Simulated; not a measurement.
# Au2Zr6, a composed functional: a self-consistent calculation at fixed positions

Program: an electronic-structure code (development build), plane waves with its own PAW datasets. The cell matches entry 1510331 of the Crystallography Open Database, at 1.039 times its volume per atom.

## Input

Lengths are in Å, energies in eV and positions fractional. Keys for the starting density, mixing and convergence are left out.

```yaml
crystal:
  lattice:
    - [5.556584, 0.0, 0.0]
    - [0.0, 5.556584, 0.0]
    - [0.0, 0.0, 5.556584]
  atoms:
    - { symbol: Au, position: [0.0, 0.0, 0.0] }
    - { symbol: Au, position: [0.5, 0.5, 0.5] }
    - { symbol: Zr, position: [0.25, 0.0, 0.5] }
    - { symbol: Zr, position: [0.5, 0.75, 0.0] }
    - { symbol: Zr, position: [0.75, 0.0, 0.5] }
    - { symbol: Zr, position: [0.5, 0.25, 0.0] }
    - { symbol: Zr, position: [0.0, 0.5, 0.75] }
    - { symbol: Zr, position: [0.0, 0.5, 0.25] }
kpoints:
  mp_grid: { grid: [3, 3, 3], shift: [0.0, 0.0, 0.0] }
magnetization:
  spin_polarized: false
scf:
  occupations: { method: fermi_dirac, width: 0.0801 }
  lower_state_search: "off"
hamiltonian:
  pseudopotentials: { kind: paw }
  xc: { exchange: { rpw86: 0.7, rpbe: 0.3 }, correlation: lda }
basis:
  ecutwfc: 420
```

## Result

- Free energy: -52154.4935 eV per cell, -6519.3117 eV per atom (its zero depends on the PAW datasets)
- Energy extrapolated to zero smearing: -52154.4121 eV per cell
- Valence electrons: 110
- k-points at the start of the run: 4
- Spin: not polarised

Electrons near each atom are the smooth valence density's integral over a sphere (radii in Å: Au 1.40, Zr 1.40). The spheres may overlap, only waves up to 11 Å⁻¹ are summed, and the values aren't ionic charges.

| Atom | Electrons |
|---|---|
| Au 1 | 17.96 |
| Au 2 | 17.96 |
| Zr 3 | 10.13 |
| Zr 4 | 10.13 |
| Zr 5 | 10.13 |
| Zr 6 | 10.13 |
| Zr 7 | 10.13 |
| Zr 8 | 10.13 |

Long-wave Fourier components of the smooth valence density, as its integral over the cell times exp(-iG·r), in electrons:

| h k l | d, Å | Re | Im |
|---|---|---|---|
| 0 1 1 | 3.929 | 12.9 | 0.00 |
| 0 1 -1 | 3.929 | 12.9 | 0.00 |
| 1 0 1 | 3.929 | 12.9 | 0.00 |
| 1 0 -1 | 3.929 | 12.9 | 0.00 |
| 1 1 0 | 3.929 | 12.9 | 0.00 |
| 1 -1 0 | 3.929 | 12.9 | 0.00 |
| 0 0 2 | 2.778 | 33.0 | 0.00 |
| 0 2 0 | 2.778 | 33.0 | 0.00 |
| 2 0 0 | 2.778 | 33.0 | 0.00 |
| 0 1 2 | 2.485 | 18.3 | 0.00 |
| 0 1 -2 | 2.485 | 18.3 | 0.00 |
| 0 2 1 | 2.485 | -18.3 | 0.00 |
| 0 2 -1 | 2.485 | -18.3 | 0.00 |
| 1 0 2 | 2.485 | -18.3 | 0.00 |

This state isn't known to be the ground state.
